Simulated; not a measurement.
# Rh4Sr2, r2SCAN with spin-orbit coupling: a self-consistent calculation at fixed positions

Program: an electronic-structure code (development build), plane waves with its own PAW datasets. The cell matches entry 1523824 of the Crystallography Open Database, at 0.989 times its volume per atom.

## Input

Lengths are in Å, energies in eV and positions fractional. Keys for the starting density, mixing and convergence are left out.

```yaml
crystal:
  lattice:
    - [0.0, 3.832785, 3.832785]
    - [3.832785, 0.0, 3.832785]
    - [3.832785, 3.832785, 0.0]
  atoms:
    - { symbol: Rh, position: [0.625, 0.625, 0.625] }
    - { symbol: Rh, position: [0.125, 0.625, 0.625] }
    - { symbol: Rh, position: [0.625, 0.625, 0.125] }
    - { symbol: Rh, position: [0.625, 0.125, 0.625] }
    - { symbol: Sr, position: [0.0, 0.0, 0.0] }
    - { symbol: Sr, position: [0.25, 0.25, 0.25] }
kpoints:
  mp_grid: { grid: [4, 4, 4], shift: [0.0, 0.0, 0.0] }
magnetization:
  noncollinear: true
  spin_orbit: true
scf:
  occupations: { method: gaussian, width: 0.0291 }
hamiltonian:
  pseudopotentials: { kind: paw_fr }
  xc: r2scan
basis:
  ecutwfc: 500
```

## Result

- Free energy: -32736.6611 eV per cell, -5456.1102 eV per atom (its zero depends on the PAW datasets)
- Energy extrapolated to zero smearing: -32736.6586 eV per cell
- Valence electrons: 88
- k-points at the start of the run: 8
- Spin: spinor wavefunctions, with every site's spin moment under 0.01 μB

Electrons near each atom are the smooth valence density's integral over a sphere (radii in Å: Rh 1.40, Sr 1.40). The spheres may overlap, only waves up to 11 Å⁻¹ are summed, and the values aren't ionic charges.

| Atom | Electrons |
|---|---|
| Rh 1 | 16.31 |
| Rh 2 | 16.31 |
| Rh 3 | 16.31 |
| Rh 4 | 16.31 |
| Sr 5 | 8.20 |
| Sr 6 | 8.20 |

Long-wave Fourier components of the smooth valence density, as its integral over the cell times exp(-iG·r), in electrons:

| h k l | d, Å | Re | Im |
|---|---|---|---|
| 0 0 1 | 4.426 | -12.6 | 12.6 |
| 0 1 0 | 4.426 | -12.6 | 12.6 |
| 1 0 0 | 4.426 | -12.6 | 12.6 |
| 1 1 1 | 4.426 | -12.6 | -12.6 |
| 1 2 1 | 2.710 | 7.93 | 0.00 |
| 2 1 1 | 2.710 | 7.93 | 0.00 |
| 0 1 -1 | 2.710 | 7.93 | 0.00 |
| 1 0 -1 | 2.710 | 7.93 | 0.00 |
| 1 1 2 | 2.710 | 7.93 | 0.00 |
| 1 -1 0 | 2.710 | 7.93 | 0.00 |
| 0 1 2 | 2.311 | 14.8 | 14.8 |
| 0 2 1 | 2.311 | 14.8 | 14.8 |
| 1 0 2 | 2.311 | 14.8 | 14.8 |
| 1 2 2 | 2.311 | 14.8 | -14.8 |

This state isn't known to be the ground state.
